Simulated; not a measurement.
# Rb2KF6V, a composed functional: a self-consistent calculation at fixed positions

Program: an electronic-structure code (development build), plane waves with its own PAW datasets. The cell is a slab in vacuum. It was generated, and needn't be a real material.

## Input

Lengths are in Å, energies in eV and positions fractional. Keys for the starting density, mixing and convergence are left out.

```yaml
crystal:
  lattice:
    - [6.286891, 0.0, 0.0]
    - [3.113539, 5.465087, 0.0]
    - [0.0, 0.0, 13.680515]
  atoms:
    - { symbol: Rb, position: [0.47286, 0.481019, 0.229809] }
    - { symbol: Rb, position: [0.795586, 0.763133, 0.042999] }
    - { symbol: K, position: [0.811949, 0.761462, 0.32528] }
    - { symbol: F, position: [0.956551, 0.436332, 0.211943] }
    - { symbol: F, position: [0.404208, 0.975461, 0.205661] }
    - { symbol: F, position: [0.271603, 0.811529, 0.07793] }
    - { symbol: F, position: [0.854487, 0.226753, 0.066667] }
    - { symbol: F, position: [0.232768, 0.324315, 0.049715] }
    - { symbol: F, position: [0.963126, 0.002448, 0.240692] }
    - { symbol: V, position: [0.134597, 0.126209, 0.137075] }
kpoints:
  mp_grid: { grid: [4, 4, 1], shift: [0.0, 0.0, 0.0] }
magnetization:
  spin_polarized: false
scf:
  occupations: { method: fermi_dirac }
  lower_state_search: "off"
hamiltonian:
  pseudopotentials: { kind: paw }
  xc: { exchange: { slater: 0.26, rpbe: 0.74 }, correlation: pbesol }
basis:
  ecutwfc: 420
```

## Result

- Free energy: -15754.4529 eV per cell, -1575.4453 eV per atom (its zero depends on the PAW datasets)
- Energy extrapolated to zero smearing: -15754.2604 eV per cell
- Valence electrons: 82
- k-points at the start of the run: 10
- Spin: not polarised

Electrons near each atom are the smooth valence density's integral over a sphere (radii in Å: Rb 1.40, K 1.40, F 0.96, V 1.40). The spheres may overlap, only waves up to 11 Å⁻¹ are summed, and the values aren't ionic charges.

| Atom | Electrons |
|---|---|
| Rb 1 | 7.44 |
| Rb 2 | 7.44 |
| K 3 | 7.87 |
| F 4 | 6.72 |
| F 5 | 6.77 |
| F 6 | 6.70 |
| F 7 | 6.72 |
| F 8 | 6.66 |
| F 9 | 6.68 |
| V 10 | 13.34 |

Long-wave Fourier components of the smooth valence density, as its integral over the cell times exp(-iG·r), in electrons:

| h k l | d, Å | Re | Im |
|---|---|---|---|
| 0 0 1 | 13.681 | 36.8 | -56.6 |
| 0 0 2 | 6.840 | -11.7 | -33.1 |
| 0 1 0 | 5.465 | 9.52 | -2.77 |
| 1 0 0 | 5.463 | 16.5 | -4.60 |
| 1 1 0 | 5.437 | -5.02 | -14.7 |
| 0 1 1 | 5.075 | 3.47 | -15.8 |
| 0 1 -1 | 5.075 | 6.92 | -1.03 |
| 1 0 1 | 5.073 | 5.30 | -20.7 |
| 1 0 -1 | 5.073 | 11.1 | 0.69 |
| 1 1 1 | 5.052 | -12.2 | -9.91 |
| 1 1 -1 | 5.052 | 11.3 | -13.0 |
| 0 0 3 | 4.560 | -3.61 | -5.21 |
| 0 1 2 | 4.270 | -15.1 | -8.65 |
| 0 1 -2 | 4.270 | 10.9 | 6.45 |

This state isn't known to be the ground state.
